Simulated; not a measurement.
# Cr2O11Ba2Cs, LDA: a self-consistent calculation at fixed positions

Program: an electronic-structure code (development build), plane waves with its own PAW datasets. The cell is a known structure type with other elements put in, then strained and with its atoms displaced. It was generated, and needn't be a real material.

## Input

Lengths are in Å, energies in eV and positions fractional. Keys for the starting density, mixing and convergence are left out.

```yaml
crystal:
  lattice:
    - [-0.006539, 5.898416, -0.010262]
    - [5.902603, -0.006539, 0.042559]
    - [2.894975, 2.958732, -7.174473]
  atoms:
    - { symbol: Cr, position: [0.593843, 0.613305, 0.76893] }
    - { symbol: Cr, position: [0.395947, 0.375189, 0.269441] }
    - { symbol: O, position: [0.543203, 0.615452, 0.283583] }
    - { symbol: O, position: [0.611034, 0.152483, 0.289537] }
    - { symbol: O, position: [0.149487, 0.119846, 0.281118] }
    - { symbol: O, position: [0.121238, 0.573464, 0.270311] }
    - { symbol: O, position: [0.450521, 0.849527, 0.707217] }
    - { symbol: O, position: [0.425054, 0.437757, 0.742695] }
    - { symbol: O, position: [0.868148, 0.430305, 0.728051] }
    - { symbol: O, position: [0.874043, 0.866049, 0.706697] }
    - { symbol: O, position: [0.237828, 0.244258, 0.502547] }
    - { symbol: O, position: [0.742318, 0.751967, 0.49675] }
    - { symbol: O, position: [0.516959, 0.48264, 0.014047] }
    - { symbol: Ba, position: [0.70555, 0.214247, 0.530786] }
    - { symbol: Ba, position: [0.221255, 0.778058, 0.511333] }
    - { symbol: Cs, position: [0.998421, 0.01098, 0.998339] }
kpoints:
  mp_grid: { grid: [4, 4, 3], shift: [0.5, 0.5, 0.5] }
magnetization:
  spin_polarized: false
scf:
  occupations: { method: fermi_dirac }
  lower_state_search: "off"
hamiltonian:
  pseudopotentials: { kind: paw }
  xc: lda
basis:
  ecutwfc: 420
```

## Result

- Free energy: -29810.0951 eV per cell, -1863.1309 eV per atom (its zero depends on the PAW datasets)
- Energy extrapolated to zero smearing: -29809.7615 eV per cell
- Valence electrons: 123
- k-points at the start of the run: 24
- Spin: not polarised

Electrons near each atom are the smooth valence density's integral over a sphere (radii in Å: Cr 1.40, O 0.95, Ba 1.40, Cs 1.40). The spheres may overlap, only waves up to 11 Å⁻¹ are summed, and the values aren't ionic charges.

| Atom | Electrons |
|---|---|
| Cr 1 | 16.51 |
| Cr 2 | 15.65 |
| O 3 | 5.53 |
| O 4 | 5.52 |
| O 5 | 5.40 |
| O 6 | 5.35 |
| O 7 | 5.71 |
| O 8 | 5.75 |
| O 9 | 5.44 |
| O 10 | 5.50 |
| O 11 | 5.57 |
| O 12 | 5.36 |
| O 13 | 5.60 |
| Ba 14 | 7.52 |
| Ba 15 | 7.53 |
| Cs 16 | 6.66 |

Long-wave Fourier components of the smooth valence density, as its integral over the cell times exp(-iG·r), in electrons:

| h k l | d, Å | Re | Im |
|---|---|---|---|
| 0 0 1 | 7.190 | -23.1 | 1.57 |
| 0 1 0 | 5.488 | -18.7 | 0.39 |
| 1 0 1 | 5.464 | -19.0 | 1.18 |
| 1 0 0 | 5.450 | -23.9 | 0.50 |
| 0 1 1 | 5.432 | -24.3 | -1.53 |
| 1 -1 0 | 4.177 | 32.2 | 0.22 |
| 1 1 1 | 4.168 | 32.3 | -2.71 |
| 0 1 -1 | 3.748 | 14.9 | 0.88 |
| 1 0 2 | 3.726 | 22.3 | -3.79 |
| 1 0 -1 | 3.714 | 19.1 | 1.82 |
| 0 1 2 | 3.695 | 24.5 | -5.75 |
| 1 -1 1 | 3.632 | 5.96 | 0.30 |
| 1 1 0 | 3.618 | 12.9 | 1.36 |
| 0 0 2 | 3.595 | -28.1 | 2.29 |

This state isn't known to be the ground state.
